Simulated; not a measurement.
# F4Sn8, r2SCAN: a self-consistent calculation at fixed positions

Program: an electronic-structure code (development build), plane waves with its own PAW datasets. The cell is a known structure type with other elements put in, then strained and with its atoms displaced. It was generated, and needn't be a real material.

## Input

Lengths are in Å, energies in eV and positions fractional. Keys for the starting density, mixing and convergence are left out.

```yaml
crystal:
  lattice:
    - [0.028958, 5.27586, -0.07286]
    - [0.076719, -2.761645, 9.156163]
    - [4.573067, 2.663162, 0.010369]
  atoms:
    - { symbol: F, position: [0.87318, 0.747172, 0.996046] }
    - { symbol: F, position: [0.115004, 0.246482, 0.009608] }
    - { symbol: F, position: [0.387285, 0.759125, 0.500834] }
    - { symbol: F, position: [0.130263, 0.246404, 0.495289] }
    - { symbol: Sn, position: [0.56718, 0.150746, 0.999217] }
    - { symbol: Sn, position: [0.405154, 0.84265, 0.010129] }
    - { symbol: Sn, position: [0.686242, 0.346454, 0.49258] }
    - { symbol: Sn, position: [0.833355, 0.664852, 0.497188] }
    - { symbol: Sn, position: [0.833093, 0.988814, 0.317694] }
    - { symbol: Sn, position: [0.159152, 0.99638, 0.670999] }
    - { symbol: Sn, position: [0.406405, 0.505272, 0.174788] }
    - { symbol: Sn, position: [0.099095, 0.496535, 0.815499] }
kpoints:
  mp_grid: { grid: [4, 2, 4], shift: [0.5, 0.0, 0.5] }
magnetization:
  spin_polarized: false
scf:
  occupations: { method: fermi_dirac, width: 0.0954 }
  lower_state_search: "off"
hamiltonian:
  pseudopotentials: { kind: paw }
  xc: r2scan
basis:
  ecutwfc: 500
```

## Result

- Free energy: -51544.0053 eV per cell, -4295.3338 eV per atom (its zero depends on the PAW datasets)
- Energy extrapolated to zero smearing: -51543.9496 eV per cell
- Valence electrons: 140
- k-points at the start of the run: 16
- Spin: not polarised

Electrons near each atom are the smooth valence density's integral over a sphere (radii in Å: F 0.96, Sn 1.40). The spheres may overlap, only waves up to 11 Å⁻¹ are summed, and the values aren't ionic charges.

| Atom | Electrons |
|---|---|
| F 1 | 6.70 |
| F 2 | 6.69 |
| F 3 | 6.70 |
| F 4 | 6.69 |
| Sn 5 | 12.14 |
| Sn 6 | 12.21 |
| Sn 7 | 12.13 |
| Sn 8 | 12.17 |
| Sn 9 | 12.14 |
| Sn 10 | 12.14 |
| Sn 11 | 12.14 |
| Sn 12 | 12.14 |

Long-wave Fourier components of the smooth valence density, as its integral over the cell times exp(-iG·r), in electrons:

| h k l | d, Å | Re | Im |
|---|---|---|---|
| 0 1 0 | 9.116 | 1.25 | 2.14 |
| 0 2 0 | 4.558 | 0.97 | 1.98 |
| 0 0 1 | 4.558 | -0.36 | -1.73 |
| 1 -1 1 | 4.464 | 1.07 | -1.08 |
| 1 -1 0 | 4.443 | 1.16 | 1.69 |
| 1 0 1 | 4.435 | 0.81 | -0.01 |
| 1 0 0 | 4.373 | 2.17 | -2.80 |
| 0 1 1 | 4.110 | 4.84 | -1.03 |
| 0 1 -1 | 4.043 | 3.72 | 0.06 |
| 1 -2 0 | 3.699 | -0.64 | -2.93 |
| 1 -2 1 | 3.686 | -1.17 | -1.21 |
| 1 1 1 | 3.638 | 0.20 | 1.48 |
| 1 1 0 | 3.581 | -1.18 | -0.69 |
| 0 2 1 | 3.256 | 1.40 | -1.64 |

This state isn't known to be the ground state.
